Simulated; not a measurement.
# Nd2Mg4, r2SCAN: a self-consistent calculation at fixed positions

Program: an electronic-structure code (development build), plane waves with its own PAW datasets. The cell matches entry 1537775 of the Crystallography Open Database, at 1.047 times its volume per atom.

## Input

Lengths are in Å, energies in eV and positions fractional. Keys for the starting density, mixing and convergence are left out.

```yaml
crystal:
  lattice:
    - [0.0, 4.40273011, 4.40273011]
    - [4.40273011, 0.0, 4.40273011]
    - [4.40273011, 4.40273011, 0.0]
  atoms:
    - { symbol: Nd, position: [0.0, 0.0, 0.0] }
    - { symbol: Nd, position: [0.25, 0.25, 0.25] }
    - { symbol: Mg, position: [0.625, 0.625, 0.625] }
    - { symbol: Mg, position: [0.125, 0.625, 0.625] }
    - { symbol: Mg, position: [0.625, 0.625, 0.125] }
    - { symbol: Mg, position: [0.625, 0.125, 0.625] }
kpoints:
  mp_grid: { grid: [4, 4, 4], shift: [0.0, 0.0, 0.0] }
magnetization:
  spin_polarized: false
scf:
  occupations: { method: fermi_dirac }
  lower_state_search: standard
hamiltonian:
  pseudopotentials: { kind: paw }
  xc: r2scan
basis:
  ecutwfc: 500
```

## Result

- Free energy: -22390.9260 eV per cell, -3731.8210 eV per atom (its zero depends on the PAW datasets)
- Energy extrapolated to zero smearing: -22390.5450 eV per cell
- Valence electrons: 68
- k-points at the start of the run: 36 (the crystal's symmetry wasn't imposed)
- Spin: not polarised

Electrons near each atom are the smooth valence density's integral over a sphere (radii in Å: Nd 1.40, Mg 1.40). The spheres may overlap, only waves up to 11 Å⁻¹ are summed, and the values aren't ionic charges.

| Atom | Electrons |
|---|---|
| Nd 1 | 11.46 |
| Nd 2 | 11.46 |
| Mg 3 | 8.91 |
| Mg 4 | 8.91 |
| Mg 5 | 8.91 |
| Mg 6 | 8.91 |

Long-wave Fourier components of the smooth valence density, as its integral over the cell times exp(-iG·r), in electrons:

| h k l | d, Å | Re | Im |
|---|---|---|---|
| 0 0 1 | 5.084 | -1.87 | 1.87 |
| 0 1 0 | 5.084 | -1.87 | 1.87 |
| 1 0 0 | 5.084 | -1.87 | 1.87 |
| 1 1 1 | 5.084 | -1.87 | -1.87 |
| 0 1 -1 | 3.113 | 13.5 | 0.00 |
| 1 0 -1 | 3.113 | 13.5 | 0.00 |
| 1 1 2 | 3.113 | 13.5 | 0.00 |
| 1 -1 0 | 3.113 | 13.5 | 0.00 |
| 1 2 1 | 3.113 | 13.5 | 0.00 |
| 2 1 1 | 3.113 | 13.5 | 0.00 |
| 0 1 2 | 2.655 | 15.0 | 15.0 |
| 0 2 1 | 2.655 | 15.0 | 15.0 |
| 1 0 2 | 2.655 | 15.0 | 15.0 |
| 1 1 -1 | 2.655 | 15.0 | -15.0 |

This state isn't known to be the ground state.
